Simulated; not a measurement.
# H3CaNi, a composed functional: a self-consistent calculation at fixed positions

Program: an electronic-structure code (development build), plane waves with its own PAW datasets. The cell matches entry 1528847 of the Crystallography Open Database, at 1.023 times its volume per atom.

## Input

Lengths are in Å, energies in eV and positions fractional. Keys for the starting density, mixing and convergence are left out.

```yaml
crystal:
  lattice:
    - [3.577816, 0.0, 0.0]
    - [0.0, 3.577816, 0.0]
    - [0.0, 0.0, 3.577816]
  atoms:
    - { symbol: H, position: [0.5, 0.0, 0.0] }
    - { symbol: H, position: [0.0, 0.5, 0.0] }
    - { symbol: H, position: [0.0, 0.0, 0.5] }
    - { symbol: Ca, position: [0.5, 0.5, 0.5] }
    - { symbol: Ni, position: [0.0, 0.0, 0.0] }
kpoints:
  mp_grid: { grid: [5, 5, 5], shift: [0.0, 0.0, 0.0] }
magnetization:
  spin_polarized: false
scf:
  occupations: { method: fermi_dirac }
  lower_state_search: "off"
hamiltonian:
  pseudopotentials: { kind: paw }
  xc:
    exchange: { pbe: { weight: 1.0, kappa: 0.641, mu: 0.1904 } }
    correlation: lda
basis:
  ecutwfc: 420
```

## Result

- Free energy: -7736.6552 eV per cell, -1547.3310 eV per atom (its zero depends on the PAW datasets)
- Energy extrapolated to zero smearing: -7736.6251 eV per cell
- Valence electrons: 31
- k-points at the start of the run: 10
- Spin: not polarised

Electrons near each atom are the smooth valence density's integral over a sphere (radii in Å: H 0.66, Ca 1.40, Ni 1.38). The spheres may overlap, only waves up to 11 Å⁻¹ are summed, and the values aren't ionic charges.

| Atom | Electrons |
|---|---|
| H 1 | 0.70 |
| H 2 | 0.70 |
| H 3 | 0.70 |
| Ca 4 | 8.56 |
| Ni 5 | 17.85 |

Long-wave Fourier components of the smooth valence density, as its integral over the cell times exp(-iG·r), in electrons:

| h k l | d, Å | Re | Im |
|---|---|---|---|
| 0 0 1 | 3.578 | 9.10 | 0.00 |
| 0 1 0 | 3.578 | 9.10 | 0.00 |
| 1 0 0 | 3.578 | 9.10 | 0.00 |
| 0 1 1 | 2.530 | 16.6 | 0.00 |
| 0 1 -1 | 2.530 | 16.6 | 0.00 |
| 1 0 1 | 2.530 | 16.6 | 0.00 |
| 1 0 -1 | 2.530 | 16.6 | 0.00 |
| 1 1 0 | 2.530 | 16.6 | 0.00 |
| 1 -1 0 | 2.530 | 16.6 | 0.00 |
| 1 1 1 | 2.066 | 5.51 | 0.00 |
| 1 1 -1 | 2.066 | 5.51 | 0.00 |
| 1 -1 1 | 2.066 | 5.51 | 0.00 |
| 1 -1 -1 | 2.066 | 5.51 | 0.00 |
| 0 0 2 | 1.789 | 13.6 | 0.00 |

This state isn't known to be the ground state.
